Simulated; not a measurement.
# HgIn4S8, PBE: a self-consistent calculation at fixed positions

Program: an electronic-structure code (development build), plane waves with its own PAW datasets. The cell is a crystal's, with a point defect. It was generated, and needn't be a real material.

## Input

Lengths are in Å, energies in eV and positions fractional. Keys for the starting density, mixing and convergence are left out.

```yaml
crystal:
  lattice:
    - [-0.036206, 5.485186, 5.546808]
    - [5.476567, -0.035315, 5.545917]
    - [5.490673, 5.498401, -0.049421]
  atoms:
    - { symbol: Hg, position: [0.006553, 0.005827, 0.00064] }
    - { symbol: In, position: [0.630391, 0.617854, 0.624305] }
    - { symbol: In, position: [0.121271, 0.628735, 0.62755] }
    - { symbol: In, position: [0.609921, 0.629265, 0.13275] }
    - { symbol: In, position: [0.607541, 0.124635, 0.629188] }
    - { symbol: S, position: [0.397834, 0.390017, 0.380088] }
    - { symbol: S, position: [0.426427, 0.866231, 0.853579] }
    - { symbol: S, position: [0.397921, 0.398715, 0.820472] }
    - { symbol: S, position: [0.865653, 0.403096, 0.857312] }
    - { symbol: S, position: [0.840806, 0.401019, 0.397834] }
    - { symbol: S, position: [0.853392, 0.853436, 0.879399] }
    - { symbol: S, position: [0.392943, 0.840253, 0.373287] }
    - { symbol: S, position: [0.860568, 0.854876, 0.422274] }
kpoints:
  mp_grid: { grid: [3, 3, 3], shift: [0.0, 0.5, 0.5] }
magnetization:
  spin_polarized: true
scf:
  occupations: { method: fermi_dirac }
hamiltonian:
  pseudopotentials: { kind: paw }
  xc: pbe
total_charge: 1
basis:
  ecutwfc: 420
```

## Result

- Free energy: -43429.6269 eV per cell, -3340.7405 eV per atom (its zero depends on the PAW datasets)
- Energy extrapolated to zero smearing: -43429.4607 eV per cell
- Valence electrons: 119
- k-points at the start of the run: 14
- Spin: collinear
- Total spin moment of the cell: about 2.5 μB

Electrons near each atom are the smooth valence density's integral over a sphere (radii in Å: Hg 1.40, In 1.40, S 1.32). The spheres may overlap, only waves up to 11 Å⁻¹ are summed, and the values aren't ionic charges. The spin moments are the program's own, from other spheres that don't overlap.

| Atom | Electrons | Spin moment, μB |
|---|---|---|
| Hg 1 | 18.42 | 0.01 |
| In 2 | 11.49 | 0.00 |
| In 3 | 11.36 | 0.00 |
| In 4 | 11.43 | 0.00 |
| In 5 | 11.41 | 0.00 |
| S 6 | 5.17 | 0.32 |
| S 7 | 5.30 | 0.05 |
| S 8 | 5.18 | 0.35 |
| S 9 | 5.24 | 0.08 |
| S 10 | 5.10 | 0.46 |
| S 11 | 5.20 | 0.09 |
| S 12 | 5.14 | 0.39 |
| S 13 | 5.25 | 0.07 |

Long-wave Fourier components of the smooth valence density, as its integral over the cell times exp(-iG·r), in electrons:

| h k l | d, Å | Re | Im |
|---|---|---|---|
| 0 0 1 | 6.411 | -1.78 | 19.1 |
| 1 0 0 | 6.391 | -3.27 | 18.2 |
| 0 1 0 | 6.390 | -1.91 | 19.1 |
| 1 1 1 | 6.336 | -0.34 | -20.5 |
| 1 1 0 | 5.571 | 15.8 | -1.75 |
| 1 0 1 | 5.509 | 16.4 | -0.61 |
| 0 1 1 | 5.502 | 19.6 | -0.80 |
| 0 1 -1 | 3.934 | 15.9 | -0.14 |
| 1 0 -1 | 3.932 | 16.2 | -1.13 |
| 1 -1 0 | 3.901 | 15.7 | -1.03 |
| 2 1 1 | 3.900 | 15.5 | 2.26 |
| 1 2 1 | 3.897 | 15.4 | -5.54 |
| 1 1 2 | 3.885 | 15.4 | -0.67 |
| 1 1 -1 | 3.367 | 25.8 | -10.3 |

This state isn't known to be the ground state.
